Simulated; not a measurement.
# RbGdS2, PBE with spin-orbit coupling: a self-consistent calculation at fixed positions

Program: an electronic-structure code (development build), plane waves with its own PAW datasets. The cell is a known structure type with other elements put in, at an estimated volume. It was generated, and needn't be a real material.

## Input

Lengths are in Å, energies in eV and positions fractional. Keys for the starting density, mixing and convergence are left out.

```yaml
crystal:
  lattice:
    - [1.992011, 3.450263, 0.0]
    - [-1.992011, 3.450263, 0.0]
    - [0.0, -2.300172, 7.855905]
  atoms:
    - { symbol: Rb, position: [0.0, 0.0, 0.0] }
    - { symbol: Gd, position: [0.5, 0.5, 0.5], spin: 7, spin_axis: [0.0, -0.281, 0.95971] }
    - { symbol: S, position: [0.22811, 0.22811, 0.68433] }
    - { symbol: S, position: [0.77189, 0.77189, 0.31567] }
kpoints:
  mp_grid: { grid: [5, 5, 3], shift: [0.0, 0.0, 0.0] }
magnetization:
  noncollinear: true
  spin_orbit: true
scf:
  occupations: { method: fermi_dirac }
hamiltonian:
  pseudopotentials: { kind: paw_fr }
  xc: pbe
basis:
  ecutwfc: 420
```

## Result

- Free energy: -14421.6496 eV per cell, -3605.4124 eV per atom (its zero depends on the PAW datasets)
- Energy extrapolated to zero smearing: -14421.6495 eV per cell
- Valence electrons: 39
- k-points at the start of the run: 24
- Spin: spinor wavefunctions
- Total spin moment of the cell: about (0.0, -1.9, 6.7) μB

Electrons near each atom are the smooth valence density's integral over a sphere (radii in Å: Rb 1.40, Gd 1.40, S 1.32). The spheres may overlap, only waves up to 11 Å⁻¹ are summed, and the values aren't ionic charges. The spin moments are the program's own, under a smooth weight round each atom that overlaps its neighbours', so an atom can show some of a neighbour's spin and they needn't add up to the total.

| Atom | Electrons | Spin moment (x, y, z), μB |
|---|---|---|
| Rb 1 | 7.47 | 0.00, 0.00, 0.00 |
| Gd 2 | 15.76 | 0.00, -1.85, 6.32 |
| S 3 | 5.43 | 0.00, 0.00, 0.01 |
| S 4 | 5.43 | 0.00, 0.00, 0.01 |

Long-wave Fourier components of the smooth valence density, as its integral over the cell times exp(-iG·r), in electrons:

| h k l | d, Å | Re | Im |
|---|---|---|---|
| 0 0 1 | 7.856 | -12.9 | 0.00 |
| 0 0 2 | 3.928 | 12.7 | 0.00 |
| 0 1 0 | 3.414 | -5.70 | 0.00 |
| 1 0 0 | 3.414 | -5.70 | 0.00 |
| 1 1 -1 | 3.414 | -5.70 | 0.00 |
| 0 1 -1 | 3.311 | 9.86 | 0.00 |
| 1 0 -1 | 3.311 | 9.86 | 0.00 |
| 1 1 0 | 3.311 | 9.86 | 0.00 |
| 0 1 1 | 2.977 | 19.0 | 0.00 |
| 1 0 1 | 2.977 | 19.0 | 0.00 |
| 1 1 -2 | 2.977 | 19.0 | 0.00 |
| 1 1 1 | 2.784 | -3.02 | 0.00 |
| 0 1 -2 | 2.784 | -3.02 | 0.00 |
| 1 0 -2 | 2.784 | -3.02 | 0.00 |

This state isn't known to be the ground state.
